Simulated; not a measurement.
# Er2S4Li2, r2SCAN +U: a self-consistent calculation at fixed positions

Program: an electronic-structure code (development build), plane waves with its own PAW datasets. The cell is a known structure type with other elements put in, at an estimated volume. It was generated, and needn't be a real material.

## Input

Lengths are in Å, energies in eV and positions fractional. Keys for the starting density, mixing and convergence are left out.

```yaml
crystal:
  lattice:
    - [0.0, 6.44179384, 0.0]
    - [3.71917162, 0.0, 0.0]
    - [0.0, -2.1472613, 6.28450337]
  atoms:
    - { symbol: Er, position: [0.0, 0.0, 0.0], spin: 3.0 }
    - { symbol: Er, position: [0.5, 0.5, 0.0], spin: -3.0 }
    - { symbol: S, position: [0.25716, 0.0, 0.77148], spin: 0.0 }
    - { symbol: S, position: [0.75716, 0.5, 0.77148], spin: 0.0 }
    - { symbol: S, position: [0.24284, 0.5, 0.22852], spin: 0.0 }
    - { symbol: S, position: [0.74284, 0.0, 0.22852], spin: 0.0 }
    - { symbol: Li, position: [0.0, 0.5, 0.5], spin: 0.0 }
    - { symbol: Li, position: [0.5, 0.0, 0.5], spin: 0.0 }
kpoints:
  mp_grid: { grid: [3, 5, 3], shift: [0.5, 0.0, 0.5] }
magnetization:
  spin_polarized: true
scf:
  occupations: { method: fermi_dirac, width: 0.0905 }
hamiltonian:
  pseudopotentials: { kind: paw }
  xc: r2scan
  hubbard:
    projectors: all-electron-ortho-atomic
    sites: [{ species: Er, l: f, u_eff: 5.58 }]
basis:
  ecutwfc: 500
```

## Result

- Free energy: -28248.4985 eV per cell, -3531.0623 eV per atom (its zero depends on the PAW datasets)
- Energy extrapolated to zero smearing: -28248.4985 eV per cell
- Valence electrons: 74
- k-points at the start of the run: 15
- Spin: collinear
- Total spin moment of the cell: about 0.0 μB

Electrons near each atom are the smooth valence density's integral over a sphere (radii in Å: Er 1.40, S 1.32, Li 1.40). The spheres may overlap, only waves up to 11 Å⁻¹ are summed, and the values aren't ionic charges. The spin moments are the program's own, from other spheres that don't overlap.

| Atom | Electrons | Spin moment, μB |
|---|---|---|
| Er 1 | 20.05 | 3.00 |
| Er 2 | 20.05 | -3.00 |
| S 3 | 5.56 | 0.00 |
| S 4 | 5.56 | 0.00 |
| S 5 | 5.56 | 0.00 |
| S 6 | 5.56 | 0.00 |
| Li 7 | 2.50 | 0.00 |
| Li 8 | 2.50 | 0.00 |

Long-wave Fourier components of the smooth valence density, as its integral over the cell times exp(-iG·r), in electrons:

| h k l | d, Å | Re | Im |
|---|---|---|---|
| 0 0 1 | 6.285 | 36.6 | 0.00 |
| 1 1 0 | 3.175 | 25.5 | 0.00 |
| 1 -1 0 | 3.175 | 25.5 | 0.00 |
| 2 0 -1 | 3.175 | 25.5 | 0.00 |
| 0 0 2 | 3.142 | 22.1 | 0.00 |
| 2 0 0 | 3.048 | 21.6 | 0.00 |
| 1 1 -1 | 3.048 | 21.6 | 0.00 |
| 1 -1 -1 | 3.048 | 21.6 | 0.00 |
| 1 1 1 | 2.659 | 38.2 | 0.00 |
| 1 -1 1 | 2.659 | 38.2 | 0.00 |
| 2 0 -2 | 2.659 | 38.2 | 0.00 |
| 2 0 1 | 2.449 | 19.7 | 0.00 |
| 1 1 -2 | 2.449 | 19.7 | 0.00 |
| 1 -1 -2 | 2.449 | 19.7 | 0.00 |

This state isn't known to be the ground state. An open f shell has many self-consistent states, and a run often ends in a higher one.
